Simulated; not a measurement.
# F12V2Hf2, PBE: a self-consistent calculation at fixed positions

Program: an electronic-structure code (development build), plane waves with its own PAW datasets. The cell is a slab in vacuum. It was generated, and needn't be a real material.

## Input

Lengths are in Å, energies in eV and positions fractional. Keys for the starting density, mixing and convergence are left out.

```yaml
crystal:
  lattice:
    - [8.470682, 0.0, 0.0]
    - [-0.200902, 5.895459, 0.0]
    - [0.0, 0.0, 18.010354]
  atoms:
    - { symbol: F, position: [0.632732, 0.614414, 0.108007] }
    - { symbol: F, position: [0.12043, 0.102284, 0.27266] }
    - { symbol: F, position: [0.110524, 0.63449, 0.122582] }
    - { symbol: F, position: [0.624218, 0.11459, 0.258493] }
    - { symbol: F, position: [0.363401, 0.889973, 0.042966] }
    - { symbol: F, position: [0.893204, 0.416333, 0.204548] }
    - { symbol: F, position: [0.881844, 0.898438, 0.030573] }
    - { symbol: F, position: [0.369748, 0.368888, 0.182364] }
    - { symbol: F, position: [0.848476, 0.369839, 0.031397] }
    - { symbol: F, position: [0.373774, 0.863802, 0.191857] }
    - { symbol: F, position: [0.378375, 0.397323, 0.046372] }
    - { symbol: F, position: [0.881235, 0.88142, 0.20219] }
    - { symbol: V, position: [0.874851, 0.621812, 0.126555] }
    - { symbol: V, position: [0.382918, 0.095214, 0.27676] }
    - { symbol: Hf, position: [0.359894, 0.602701, 0.121004] }
    - { symbol: Hf, position: [0.89106, 0.138002, 0.266731] }
kpoints:
  mp_grid: { grid: [2, 3, 1], shift: [0.5, 0.0, 0.0] }
magnetization:
  spin_polarized: false
scf:
  occupations: { method: fermi_dirac }
  lower_state_search: "off"
hamiltonian:
  pseudopotentials: { kind: paw }
  xc: pbe
basis:
  ecutwfc: 420
```

## Result

- Free energy: -46970.2218 eV per cell, -2935.6389 eV per atom (its zero depends on the PAW datasets)
- Energy extrapolated to zero smearing: -46969.8015 eV per cell
- Valence electrons: 162
- k-points at the start of the run: 3
- Spin: not polarised

Electrons near each atom are the smooth valence density's integral over a sphere (radii in Å: F 0.96, V 1.40, Hf 1.40). The spheres may overlap, only waves up to 11 Å⁻¹ are summed, and the values aren't ionic charges.

| Atom | Electrons |
|---|---|
| F 1 | 6.65 |
| F 2 | 6.73 |
| F 3 | 6.72 |
| F 4 | 6.68 |
| F 5 | 6.62 |
| F 6 | 6.79 |
| F 7 | 6.48 |
| F 8 | 6.87 |
| F 9 | 6.48 |
| F 10 | 6.75 |
| F 11 | 6.77 |
| F 12 | 6.78 |
| V 13 | 12.10 |
| V 14 | 11.75 |
| Hf 15 | 24.90 |
| Hf 16 | 24.22 |

Long-wave Fourier components of the smooth valence density, as its integral over the cell times exp(-iG·r), in electrons:

| h k l | d, Å | Re | Im |
|---|---|---|---|
| 0 0 1 | 18.010 | 68.7 | -120 |
| 0 0 2 | 9.005 | -41.9 | -67.9 |
| 1 0 0 | 8.466 | 4.04 | -2.75 |
| 1 0 1 | 7.662 | -7.51 | -13.6 |
| 1 0 -1 | 7.662 | -6.31 | -1.13 |
| 1 0 2 | 6.168 | -24.9 | 3.67 |
| 1 0 -2 | 6.168 | -0.10 | -17.2 |
| 0 0 3 | 6.003 | -16.3 | 4.30 |
| 0 1 0 | 5.896 | -1.27 | -0.64 |
| 0 1 1 | 5.603 | -38.5 | 16.4 |
| 0 1 -1 | 5.603 | -19.7 | 33.8 |
| 0 1 2 | 4.932 | 3.89 | 71.5 |
| 0 1 -2 | 4.932 | -68.3 | -13.0 |
| 1 -1 0 | 4.917 | -1.26 | 19.3 |

This state isn't known to be the ground state.
